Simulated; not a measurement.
# Te6Cl2Ag2Bi4, PBE: a self-consistent calculation at fixed positions

Program: an electronic-structure code (development build), plane waves with its own PAW datasets. The cell is a known structure type with other elements put in, at an estimated volume. It was generated, and needn't be a real material.

## Input

Lengths are in Å, energies in eV and positions fractional. Keys for the starting density, mixing and convergence are left out.

```yaml
crystal:
  lattice:
    - [8.307869, 0.0, 0.0]
    - [0.0, 4.278753, 0.0]
    - [-2.840052, 0.0, 11.248515]
  atoms:
    - { symbol: Te, position: [0.04734, 0.25, 0.1522] }
    - { symbol: Te, position: [0.95266, 0.75, 0.8478] }
    - { symbol: Te, position: [0.20156, 0.25, 0.66381] }
    - { symbol: Te, position: [0.79844, 0.75, 0.33619] }
    - { symbol: Cl, position: [0.5955, 0.25, 0.8998] }
    - { symbol: Cl, position: [0.4045, 0.75, 0.1002] }
    - { symbol: Ag, position: [0.04709, 0.25, 0.41366] }
    - { symbol: Ag, position: [0.95291, 0.75, 0.58634] }
    - { symbol: Te, position: [0.69322, 0.25, 0.587] }
    - { symbol: Te, position: [0.30678, 0.75, 0.413] }
    - { symbol: Bi, position: [0.53023, 0.25, 0.3434] }
    - { symbol: Bi, position: [0.46977, 0.75, 0.6566] }
    - { symbol: Bi, position: [0.18924, 0.25, 0.93262] }
    - { symbol: Bi, position: [0.81076, 0.75, 0.06738] }
kpoints:
  mp_grid: { grid: [3, 4, 2], shift: [0.5, 0.5, 0.5] }
magnetization:
  spin_polarized: false
scf:
  occupations: { method: gaussian, width: 0.011 }
  lower_state_search: "off"
hamiltonian:
  pseudopotentials: { kind: paw }
  xc: pbe
basis:
  ecutwfc: 420
```

## Result

- Free energy: -108809.6648 eV per cell, -7772.1189 eV per atom (its zero depends on the PAW datasets)
- Energy extrapolated to zero smearing: -108809.6648 eV per cell
- Valence electrons: 208
- k-points at the start of the run: 6
- Spin: not polarised

Electrons near each atom are the smooth valence density's integral over a sphere (radii in Å: Te 1.40, Cl 1.28, Ag 1.40, Bi 1.40). The spheres may overlap, only waves up to 11 Å⁻¹ are summed, and the values aren't ionic charges.

| Atom | Electrons |
|---|---|
| Te 1 | 14.14 |
| Te 2 | 14.14 |
| Te 3 | 14.14 |
| Te 4 | 14.14 |
| Cl 5 | 6.15 |
| Cl 6 | 6.15 |
| Ag 7 | 17.99 |
| Ag 8 | 17.99 |
| Te 9 | 14.15 |
| Te 10 | 14.15 |
| Bi 11 | 12.75 |
| Bi 12 | 12.75 |
| Bi 13 | 12.69 |
| Bi 14 | 12.69 |

Long-wave Fourier components of the smooth valence density, as its integral over the cell times exp(-iG·r), in electrons:

| h k l | d, Å | Re | Im |
|---|---|---|---|
| 0 0 1 | 11.248 | -34.8 | 0.00 |
| 1 0 0 | 8.055 | 33.6 | 0.00 |
| 1 0 -1 | 7.472 | -1.29 | 0.00 |
| 1 0 1 | 5.901 | 11.7 | 0.00 |
| 0 0 2 | 5.624 | 16.6 | 0.00 |
| 1 0 -2 | 5.255 | 3.19 | 0.00 |
| 1 0 2 | 4.158 | 15.6 | 0.00 |
| 2 0 -1 | 4.126 | -11.3 | 0.00 |
| 2 0 0 | 4.027 | 15.2 | 0.00 |
| 0 1 1 | 3.999 | -5.20 | 0.00 |
| 0 1 -1 | 3.999 | 5.20 | 0.00 |
| 1 1 0 | 3.779 | -24.5 | 0.00 |
| 1 -1 0 | 3.779 | 24.5 | 0.00 |
| 1 0 -3 | 3.771 | -9.76 | 0.00 |

This state isn't known to be the ground state.
